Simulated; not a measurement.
# Eu4Pd4Sn4, PBE: a self-consistent calculation at fixed positions

Program: an electronic-structure code (development build), plane waves with its own PAW datasets. The cell is a known structure type with other elements put in, at an estimated volume. It was generated, and needn't be a real material.

## Input

Lengths are in Å, energies in eV and positions fractional. Keys for the starting density, mixing and convergence are left out.

```yaml
crystal:
  lattice:
    - [6.412349, 0.0, 0.0]
    - [0.0, 6.365665, 0.0]
    - [-2.563435, 0.0, 7.279256]
  atoms:
    - { symbol: Eu, position: [0.31761, 0.13482, 0.11322] }
    - { symbol: Eu, position: [0.18239, 0.63482, 0.38678] }
    - { symbol: Eu, position: [0.68239, 0.86518, 0.88678] }
    - { symbol: Eu, position: [0.81761, 0.36518, 0.61322] }
    - { symbol: Pd, position: [0.92589, 0.10156, 0.314] }
    - { symbol: Pd, position: [0.57411, 0.60156, 0.186] }
    - { symbol: Pd, position: [0.07411, 0.89844, 0.686] }
    - { symbol: Pd, position: [0.42589, 0.39844, 0.814] }
    - { symbol: Sn, position: [0.31759, 0.13233, 0.55401] }
    - { symbol: Sn, position: [0.18241, 0.63233, 0.94599] }
    - { symbol: Sn, position: [0.68241, 0.86767, 0.44599] }
    - { symbol: Sn, position: [0.81759, 0.36767, 0.05401] }
kpoints:
  mp_grid: { grid: [3, 3, 3], shift: [0.0, 0.5, 0.0] }
magnetization:
  spin_polarized: false
scf:
  occupations: { method: gaussian, width: 0.0369 }
  lower_state_search: "off"
hamiltonian:
  pseudopotentials: { kind: paw }
  xc: pbe
basis:
  ecutwfc: 420
```

## Result

- Free energy: -87034.2163 eV per cell, -7252.8514 eV per atom (its zero depends on the PAW datasets)
- Energy extrapolated to zero smearing: -87034.1784 eV per cell
- Valence electrons: 196
- k-points at the start of the run: 10
- Spin: not polarised

Electrons near each atom are the smooth valence density's integral over a sphere (radii in Å: Eu 1.40, Pd 1.40, Sn 1.40). The spheres may overlap, only waves up to 11 Å⁻¹ are summed, and the values aren't ionic charges.

| Atom | Electrons |
|---|---|
| Eu 1 | 14.68 |
| Eu 2 | 14.68 |
| Eu 3 | 14.68 |
| Eu 4 | 14.68 |
| Pd 5 | 17.42 |
| Pd 6 | 17.42 |
| Pd 7 | 17.42 |
| Pd 8 | 17.42 |
| Sn 9 | 12.46 |
| Sn 10 | 12.46 |
| Sn 11 | 12.46 |
| Sn 12 | 12.46 |

Long-wave Fourier components of the smooth valence density, as the integral over the cell of the density times exp(-iG·r), in electrons:

| h k l | d, Å | Re | Im |
|---|---|---|---|
| 1 0 -1 | 5.669 | -28.5 | 0.00 |
| 0 1 1 | 4.792 | -20.8 | 0.00 |
| 0 1 -1 | 4.792 | -20.8 | 0.00 |
| 1 1 0 | 4.385 | 16.4 | 0.00 |
| 1 -1 0 | 4.385 | 16.4 | 0.00 |
| 1 1 -1 | 4.233 | 17.5 | 0.00 |
| 1 -1 -1 | 4.233 | -17.5 | 0.00 |
| 1 0 1 | 4.039 | -11.7 | 0.00 |
| 0 0 2 | 3.640 | -0.97 | 0.00 |
| 1 1 1 | 3.410 | -24.6 | 0.00 |
| 1 -1 1 | 3.410 | 24.6 | 0.00 |
| 1 1 -2 | 3.205 | 16.9 | 0.00 |
| 1 -1 -2 | 3.205 | 16.9 | 0.00 |
| 0 2 0 | 3.183 | 5.87 | 0.00 |

A later search on this cell and these settings reached a state 21 meV per atom lower, so the state above isn't the ground state. Spin polarisation was switched off, and a magnetic state may lie much lower.
